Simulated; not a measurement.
# Cu4I4, PBE: a self-consistent calculation at fixed positions

Program: an electronic-structure code (development build), plane waves with its own PAW datasets. The cell is a crystal's, with a point defect. It was generated, and needn't be a real material.

## Input

Lengths are in Å, energies in eV and positions fractional. Keys for the starting density, mixing and convergence are left out.

```yaml
crystal:
  lattice:
    - [-3.148961, 3.080512, 6.250719]
    - [3.281454, -3.405924, 6.479671]
    - [3.089864, 3.117875, -0.048229]
  atoms:
    - { symbol: Cu, position: [0.164823, 0.12153, 0.515976] }
    - { symbol: I, position: [0.078892, 0.65355, 0.923258] }
    - { symbol: I, position: [0.612442, 0.149285, 0.013809] }
    - { symbol: I, position: [0.619462, 0.609662, 0.525633] }
    - { symbol: Cu, position: [0.952125, 0.014313, 0.963692] }
    - { symbol: Cu, position: [0.016508, 0.467831, 0.497514] }
    - { symbol: Cu, position: [0.45618, 0.037282, 0.57236] }
    - { symbol: I, position: [0.505594, 0.495945, 0.932677] }
kpoints:
  mp_grid: { grid: [3, 3, 4], shift: [0.0, 0.5, 0.5] }
magnetization:
  spin_polarized: false
scf:
  occupations: { method: fermi_dirac }
  lower_state_search: "off"
hamiltonian:
  pseudopotentials: { kind: paw }
  xc: pbe
basis:
  ecutwfc: 420
```

## Result

- Free energy: -56543.0863 eV per cell, -7067.8858 eV per atom (its zero depends on the PAW datasets)
- Energy extrapolated to zero smearing: -56543.0591 eV per cell
- Valence electrons: 144
- k-points at the start of the run: 18
- Spin: not polarised

Electrons near each atom are the smooth valence density's integral over a sphere (radii in Å: Cu 1.40, I 1.40). The spheres may overlap, only waves up to 11 Å⁻¹ are summed, and the values aren't ionic charges.

| Atom | Electrons |
|---|---|
| Cu 1 | 18.35 |
| I 2 | 15.13 |
| I 3 | 15.23 |
| I 4 | 15.33 |
| Cu 5 | 18.19 |
| Cu 6 | 18.21 |
| Cu 7 | 18.42 |
| I 8 | 15.49 |

Long-wave Fourier components of the smooth valence density, as its integral over the cell times exp(-iG·r), in electrons:

| h k l | d, Å | Re | Im |
|---|---|---|---|
| 0 1 0 | 7.597 | 4.05 | -12.3 |
| 1 0 0 | 7.243 | 2.44 | -3.39 |
| 1 1 0 | 6.358 | -5.95 | -1.33 |
| 1 -1 0 | 4.562 | 2.65 | -11.9 |
| 0 0 1 | 4.389 | -8.33 | 24.8 |
| 1 2 0 | 3.920 | -2.73 | 9.60 |
| 0 1 -1 | 3.833 | 8.39 | 5.97 |
| 0 2 0 | 3.798 | 51.5 | -53.5 |
| 2 1 0 | 3.772 | -11.1 | 21.0 |
| 0 1 1 | 3.768 | 1.42 | 8.97 |
| 1 0 -1 | 3.763 | -1.35 | 22.1 |
| 1 0 1 | 3.744 | 6.69 | 15.5 |
| 1 1 -1 | 3.648 | 58.5 | 53.0 |
| 2 0 0 | 3.621 | 54.5 | -33.5 |

This state isn't known to be the ground state.
